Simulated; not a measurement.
# NbC2O2, a composed functional: a self-consistent calculation at fixed positions

Program: an electronic-structure code (development build), plane waves with its own PAW datasets. The system is an isolated atom, molecule or cluster in a periodic box.

## Input

Lengths are in Å, energies in eV and positions fractional. Keys for the starting density, mixing and convergence are left out.

```yaml
crystal:
  lattice:
    - [10.83011, 0.0, 0.0]
    - [0.0, 11.3987, 0.0]
    - [0.0, 0.0, 14.72813]
  atoms:
    - { symbol: Nb, position: [0.421068363, 0.400064654, 0.491934632], spin: 1 }
    - { symbol: C, position: [0.529439723, 0.461581854, 0.627006562] }
    - { symbol: O, position: [0.578931637, 0.49361872, 0.690373663] }
    - { symbol: C, position: [0.451479496, 0.535747198, 0.370940967] }
    - { symbol: O, position: [0.464953518, 0.599935346, 0.309626337] }
kpoints:
  mp_grid: { grid: [1, 1, 1], shift: [0.0, 0.0, 0.0] }
magnetization:
  spin_polarized: true
scf:
  occupations: { method: gaussian, width: 0.0228 }
hamiltonian:
  pseudopotentials: { kind: paw }
  xc:
    exchange: { pbe: { weight: 1.0, kappa: 0.747, mu: 0.1269 } }
    correlation: pbe
basis:
  ecutwfc: 420
```

## Result

- Free energy: -6092.2544 eV per cell, -1218.4509 eV per atom (its zero depends on the PAW datasets)
- Energy extrapolated to zero smearing: -6092.2544 eV per cell
- Valence electrons: 33
- k-points at the start of the run: 1
- Spin: collinear
- Total spin moment of the cell: about 5.0 μB

Electrons near each atom are the smooth valence density's integral over a sphere (radii in Å: Nb 1.40, C 1.06, O 0.95). The spheres may overlap, only waves up to 11 Å⁻¹ are summed, and the values aren't ionic charges. The spin moments are the program's own, from other spheres that don't overlap.

| Atom | Electrons | Spin moment, μB |
|---|---|---|
| Nb 1 | 11.10 | 1.99 |
| C 2 | 4.78 | 0.03 |
| O 3 | 5.98 | 0.06 |
| C 4 | 4.60 | 0.03 |
| O 5 | 5.92 | 0.08 |

Long-wave Fourier components of the smooth valence density, as its integral over the cell times exp(-iG·r), in electrons:

| h k l | d, Å | Re | Im |
|---|---|---|---|
| 0 0 1 | 14.728 | -22.2 | -0.69 |
| 0 1 0 | 11.399 | -28.0 | -3.95 |
| 1 0 0 | 10.830 | -29.0 | -4.66 |
| 0 1 1 | 9.014 | 22.8 | 5.30 |
| 0 1 -1 | 9.014 | 14.2 | 6.27 |
| 1 0 1 | 8.725 | 13.9 | 6.32 |
| 1 0 -1 | 8.725 | 24.6 | 4.27 |
| 1 1 0 | 7.851 | 22.8 | 6.11 |
| 1 -1 0 | 7.851 | 26.6 | 0.23 |
| 0 0 2 | 7.364 | 2.66 | 1.16 |
| 1 1 1 | 6.928 | -12.8 | -9.13 |
| 1 1 -1 | 6.928 | -14.4 | -8.32 |
| 1 -1 1 | 6.928 | -9.62 | 1.30 |
| 1 -1 -1 | 6.928 | -27.5 | 0.16 |

This state isn't known to be the ground state.
